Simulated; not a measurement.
# Sb2Be2Pr2, PBE: a self-consistent calculation at fixed positions

Program: an electronic-structure code (development build), plane waves with its own PAW datasets. The cell is a known structure type with other elements put in, then strained and with its atoms displaced. It was generated, and needn't be a real material.

## Input

Lengths are in Å, energies in eV and positions fractional. Keys for the starting density, mixing and convergence are left out.

```yaml
crystal:
  lattice:
    - [4.378087, -0.040289, -0.021093]
    - [-2.223934, 3.8035, -0.006146]
    - [-0.04744, -0.043351, 9.693154]
  atoms:
    - { symbol: Sb, position: [0.372622, 0.653472, 0.2414] }
    - { symbol: Sb, position: [0.664847, 0.33492, 0.759373] }
    - { symbol: Be, position: [0.275493, 0.640152, 0.76999] }
    - { symbol: Be, position: [0.763073, 0.402911, 0.239402] }
    - { symbol: Pr, position: [0.987937, 0.941324, 0.98138] }
    - { symbol: Pr, position: [0.029943, 0.00721, 0.502301] }
kpoints:
  mp_grid: { grid: [5, 5, 2], shift: [0.5, 0.5, 0.0] }
magnetization:
  spin_polarized: false
scf:
  occupations: { method: fermi_dirac }
  lower_state_search: "off"
hamiltonian:
  pseudopotentials: { kind: paw }
  xc: pbe
basis:
  ecutwfc: 420
```

## Result

- Free energy: -27024.4123 eV per cell, -4504.0687 eV per atom (its zero depends on the PAW datasets)
- Energy extrapolated to zero smearing: -27023.8864 eV per cell
- Valence electrons: 60
- k-points at the start of the run: 26
- Spin: not polarised

Electrons near each atom are the smooth valence density's integral over a sphere (radii in Å: Sb 1.40, Be 1.31, Pr 1.40). The spheres may overlap, only waves up to 11 Å⁻¹ are summed, and the values aren't ionic charges.

| Atom | Electrons |
|---|---|
| Sb 1 | 13.20 |
| Sb 2 | 13.24 |
| Be 3 | 1.76 |
| Be 4 | 1.72 |
| Pr 5 | 10.37 |
| Pr 6 | 10.31 |

Long-wave Fourier components of the smooth valence density, as its integral over the cell times exp(-iG·r), in electrons:

| h k l | d, Å | Re | Im |
|---|---|---|---|
| 0 0 1 | 9.693 | 1.88 | 1.55 |
| 0 0 2 | 4.846 | -8.33 | 2.14 |
| 1 -1 0 | 3.820 | 5.99 | -2.11 |
| 0 1 0 | 3.783 | 1.39 | 2.12 |
| 1 0 0 | 3.759 | 1.66 | 0.69 |
| 1 -1 -1 | 3.558 | -18.5 | 1.11 |
| 1 -1 1 | 3.549 | 17.0 | -3.00 |
| 0 1 -1 | 3.535 | -16.8 | 1.18 |
| 1 0 -1 | 3.520 | 13.6 | -0.75 |
| 0 1 1 | 3.513 | 14.3 | 4.39 |
| 1 0 1 | 3.489 | -14.8 | 4.41 |
| 0 0 3 | 3.231 | -3.92 | 2.51 |
| 1 -1 -2 | 3.006 | 15.3 | -3.98 |
| 0 1 -2 | 2.995 | 19.8 | 0.92 |

This state isn't known to be the ground state.
